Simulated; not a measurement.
# Ba4Pd4, PBE: a self-consistent calculation at fixed positions

Program: an electronic-structure code (development build), plane waves with its own PAW datasets. The cell is a slab in vacuum. It was generated, and needn't be a real material.

## Input

Lengths are in Å, energies in eV and positions fractional. Keys for the starting density, mixing and convergence are left out.

```yaml
crystal:
  lattice:
    - [6.784662, 0.0, 0.0]
    - [1.325876, 9.003472, 0.0]
    - [0.0, 0.0, 27.206089]
  atoms:
    - { symbol: Ba, position: [0.877236, 0.285353, 0.144709] }
    - { symbol: Ba, position: [0.177719, 0.10921, 0.450196] }
    - { symbol: Ba, position: [0.271108, 0.59349, 0.059756] }
    - { symbol: Ba, position: [0.562815, 0.410969, 0.368509] }
    - { symbol: Pd, position: [0.234741, 0.834288, 0.253284] }
    - { symbol: Pd, position: [0.453706, 0.655278, 0.567273] }
    - { symbol: Pd, position: [0.723922, 0.84262, 0.25461] }
    - { symbol: Pd, position: [0.933298, 0.670613, 0.575023] }
kpoints:
  mp_grid: { grid: [3, 2, 1], shift: [0.5, 0.0, 0.0] }
magnetization:
  spin_polarized: false
scf:
  occupations: { method: cold, width: 0.0299 }
  lower_state_search: "off"
hamiltonian:
  pseudopotentials: { kind: paw }
  xc: pbe
basis:
  ecutwfc: 420
```

## Result

- Free energy: -51673.5479 eV per cell, -6459.1935 eV per atom (its zero depends on the PAW datasets)
- Energy extrapolated to zero smearing: -51673.5483 eV per cell
- Valence electrons: 112
- k-points at the start of the run: 4
- Spin: not polarised

Electrons near each atom are the smooth valence density's integral over a sphere (radii in Å: Ba 1.40, Pd 1.40). The spheres may overlap, only waves up to 11 Å⁻¹ are summed, and the values aren't ionic charges.

| Atom | Electrons |
|---|---|
| Ba 1 | 7.23 |
| Ba 2 | 7.23 |
| Ba 3 | 7.23 |
| Ba 4 | 7.23 |
| Pd 5 | 16.92 |
| Pd 6 | 16.90 |
| Pd 7 | 16.92 |
| Pd 8 | 16.90 |

Long-wave Fourier components of the smooth valence density, as the integral over the cell of the density times exp(-iG·r), in electrons:

| h k l | d, Å | Re | Im |
|---|---|---|---|
| 0 0 1 | 27.206 | -34.1 | -41.8 |
| 0 0 2 | 13.603 | -2.23 | -26.6 |
| 0 0 3 | 9.069 | -7.66 | 44.7 |
| 0 1 0 | 9.004 | -9.24 | 45.3 |
| 0 1 1 | 8.548 | 13.7 | -38.4 |
| 0 1 -1 | 8.548 | -0.24 | -1.24 |
| 0 1 2 | 7.508 | -4.13 | 8.26 |
| 0 1 -2 | 7.508 | -51.5 | -27.2 |
| 0 0 4 | 6.801 | 14.6 | -33.5 |
| 1 0 0 | 6.712 | -1.17 | -4.05 |
| 1 0 1 | 6.517 | 4.99 | 0.62 |
| 1 0 -1 | 6.517 | 4.80 | -2.69 |
| 0 1 3 | 6.389 | -64.3 | 9.84 |
| 0 1 -3 | 6.389 | 56.7 | -3.00 |

This state isn't known to be the ground state.
